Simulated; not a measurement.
# PtCd2F, RPBE: a self-consistent calculation at fixed positions

Program: an electronic-structure code (development build), plane waves with its own PAW datasets. The cell is a known structure type with other elements put in, then strained and with its atoms displaced. It was generated, and needn't be a real material.

## Input

Lengths are in Å, energies in eV and positions fractional. Keys for the starting density, mixing and convergence are left out.

```yaml
crystal:
  lattice:
    - [-0.012297, 3.085671, 3.192611]
    - [3.159134, -0.030811, 3.211125]
    - [3.172605, 3.117655, -0.044281]
  atoms:
    - { symbol: Pt, position: [0.022114, 0.990987, 0.045843] }
    - { symbol: Cd, position: [0.211481, 0.197763, 0.334765] }
    - { symbol: Cd, position: [0.707378, 0.798599, 0.707237] }
    - { symbol: F, position: [0.482484, 0.519882, 0.526867] }
kpoints:
  mp_grid: { grid: [5, 5, 5], shift: [0.5, 0.0, 0.5] }
magnetization:
  spin_polarized: false
scf:
  occupations: { method: gaussian, width: 0.1814 }
  lower_state_search: "off"
hamiltonian:
  pseudopotentials: { kind: paw }
  xc: rpbe
basis:
  ecutwfc: 420
```

## Result

- Free energy: -29871.0436 eV per cell, -7467.7609 eV per atom (its zero depends on the PAW datasets)
- Energy extrapolated to zero smearing: -29871.0324 eV per cell
- Valence electrons: 65
- k-points at the start of the run: 63
- Spin: not polarised

Electrons near each atom are the smooth valence density's integral over a sphere (radii in Å: Pt 1.40, Cd 1.40, F 0.96). The spheres may overlap, only waves up to 11 Å⁻¹ are summed, and the values aren't ionic charges.

| Atom | Electrons |
|---|---|
| Pt 1 | 17.19 |
| Cd 2 | 18.88 |
| Cd 3 | 18.91 |
| F 4 | 6.64 |

Long-wave Fourier components of the smooth valence density, as its integral over the cell times exp(-iG·r), in electrons:

| h k l | d, Å | Re | Im |
|---|---|---|---|
| 0 0 1 | 3.695 | -5.32 | -1.09 |
| 0 1 0 | 3.674 | 16.2 | 1.56 |
| 1 0 0 | 3.645 | 6.29 | -2.54 |
| 1 1 1 | 3.627 | 8.82 | -3.15 |
| 1 1 0 | 3.223 | -8.60 | -8.13 |
| 0 1 1 | 3.172 | -11.0 | -0.94 |
| 1 0 1 | 3.117 | -9.14 | -8.16 |
| 1 0 -1 | 2.270 | 30.4 | 9.86 |
| 0 1 -1 | 2.263 | 27.7 | 5.12 |
| 1 2 1 | 2.252 | 32.1 | -0.77 |
| 1 1 2 | 2.223 | 28.5 | -6.15 |
| 1 -1 0 | 2.223 | 31.0 | 4.32 |
| 2 1 1 | 2.219 | 30.2 | 3.83 |
| 1 1 -1 | 1.950 | 12.9 | 5.12 |

This state isn't known to be the ground state.
